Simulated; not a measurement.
# BaNiGd2C5, r2SCAN: a self-consistent calculation at fixed positions

Program: an electronic-structure code (development build), plane waves with its own PAW datasets. The cell is a known structure type with other elements put in, then strained and with its atoms displaced. It was generated, and needn't be a real material.

## Input

Lengths are in Å, energies in eV and positions fractional. Keys for the starting density, mixing and convergence are left out.

```yaml
crystal:
  lattice:
    - [-0.080023, 5.797087, 0.098994]
    - [3.874493, -0.052264, -0.02692]
    - [1.937733, 2.775148, -5.636838]
  atoms:
    - { symbol: Ba, position: [0.001123, 0.994767, 0.998046] }
    - { symbol: Ni, position: [0.503013, 0.496034, 0.997536] }
    - { symbol: Gd, position: [0.702976, 0.202634, 0.590289] }
    - { symbol: Gd, position: [0.296838, 0.80022, 0.404359] }
    - { symbol: C, position: [0.109268, 0.348945, 0.296474] }
    - { symbol: C, position: [0.592418, 0.355693, 0.288767] }
    - { symbol: C, position: [0.894175, 0.650817, 0.697752] }
    - { symbol: C, position: [0.406547, 0.632939, 0.703767] }
    - { symbol: C, position: [0.496908, 0.994238, 0.006277] }
kpoints:
  mp_grid: { grid: [4, 5, 3], shift: [0.0, 0.5, 0.0] }
magnetization:
  spin_polarized: false
scf:
  occupations: { method: cold, width: 0.2943 }
hamiltonian:
  pseudopotentials: { kind: paw }
  xc: r2scan
basis:
  ecutwfc: 500
```

## Result

- Free energy: -31736.6051 eV per cell, -3526.2895 eV per atom (its zero depends on the PAW datasets)
- Energy extrapolated to zero smearing: -31736.6267 eV per cell
- Valence electrons: 84
- k-points at the start of the run: 31
- Spin: not polarised

Electrons near each atom are the smooth valence density's integral over a sphere (radii in Å: Ba 1.40, Ni 1.38, Gd 1.40, C 1.06). The spheres may overlap, only waves up to 11 Å⁻¹ are summed, and the values aren't ionic charges.

| Atom | Electrons |
|---|---|
| Ba 1 | 7.46 |
| Ni 2 | 18.29 |
| Gd 3 | 16.22 |
| Gd 4 | 16.29 |
| C 5 | 3.50 |
| C 6 | 3.53 |
| C 7 | 3.50 |
| C 8 | 3.53 |
| C 9 | 3.70 |

Long-wave Fourier components of the smooth valence density, as its integral over the cell times exp(-iG·r), in electrons:

| h k l | d, Å | Re | Im |
|---|---|---|---|
| 0 0 1 | 5.670 | -2.19 | -0.30 |
| 1 0 0 | 5.231 | -21.7 | 0.11 |
| 1 0 1 | 5.089 | -21.6 | 0.11 |
| 0 1 1 | 3.680 | -6.95 | -0.60 |
| 0 1 0 | 3.650 | -6.71 | -0.31 |
| 1 -1 0 | 3.261 | -6.26 | -0.98 |
| 1 0 -1 | 3.216 | 4.75 | -0.04 |
| 1 1 1 | 3.180 | -6.64 | 0.23 |
| 1 0 2 | 3.118 | 4.85 | 0.68 |
| 2 0 1 | 2.897 | 30.0 | -0.06 |
| 1 -1 -1 | 2.864 | 31.0 | -1.24 |
| 0 0 2 | 2.835 | 18.9 | 0.25 |
| 1 -1 1 | 2.790 | 29.9 | 0.17 |
| 1 1 0 | 2.783 | 30.0 | 0.09 |

This state isn't known to be the ground state.
